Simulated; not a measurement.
# K, r2SCAN: a self-consistent calculation at fixed positions

Program: an electronic-structure code (development build), plane waves with its own PAW datasets. The cell is a known structure type with other elements put in, then strained and with its atoms displaced. It was generated, and needn't be a real material.

## Input

Lengths are in Å, energies in eV and positions fractional. Keys for the starting density, mixing and convergence are left out.

```yaml
crystal:
  lattice:
    - [-2.174863, 2.268093, 1.855307]
    - [2.167128, -2.259745, 1.835811]
    - [2.219823, 2.304705, -1.845188]
  atoms:
    - { symbol: K, position: [0.949793, 0.848725, 0.866433] }
kpoints:
  mp_grid: { grid: [6, 6, 6], shift: [0.5, 0.0, 0.5] }
magnetization:
  spin_polarized: false
scf:
  occupations: { method: fermi_dirac, width: 0.0619 }
  lower_state_search: "off"
hamiltonian:
  pseudopotentials: { kind: paw }
  xc: r2scan
basis:
  ecutwfc: 500
```

## Result

- Free energy: -1541.8259 eV per cell, -1541.8259 eV per atom (its zero depends on the PAW datasets)
- Energy extrapolated to zero smearing: -1541.8208 eV per cell
- Valence electrons: 9
- k-points at the start of the run: 108
- Spin: not polarised

Electrons near each atom are the smooth valence density's integral over a sphere (radii in Å: K 1.40). The spheres may overlap, only waves up to 11 Å⁻¹ are summed, and the values aren't ionic charges.

| Atom | Electrons |
|---|---|
| K 1 | 7.89 |

Long-wave Fourier components of the smooth valence density, as its integral over the cell times exp(-iG·r), in electrons:

| h k l | d, Å | Re | Im |
|---|---|---|---|
| 0 0 1 | 3.197 | 3.49 | 3.89 |
| 1 -1 0 | 3.134 | 4.15 | -3.06 |
| 1 0 0 | 2.878 | 4.59 | 1.50 |
| 0 1 -1 | 2.866 | 4.77 | 0.53 |
| 1 0 -1 | 2.830 | 4.12 | -2.38 |
| 0 1 0 | 2.818 | 2.75 | 3.85 |
| 1 -1 1 | 2.286 | 3.63 | 0.75 |
| 1 -1 -1 | 2.193 | 0.34 | -3.47 |
| 1 1 -1 | 1.845 | 2.27 | 1.03 |
| 1 0 1 | 1.790 | 0.94 | 2.13 |
| 0 1 -2 | 1.787 | 1.73 | -1.54 |
| 2 -1 0 | 1.770 | 2.15 | -0.71 |
| 1 -2 1 | 1.761 | 1.64 | -1.52 |
| 1 0 -2 | 1.755 | 0.46 | -2.17 |

This state isn't known to be the ground state.
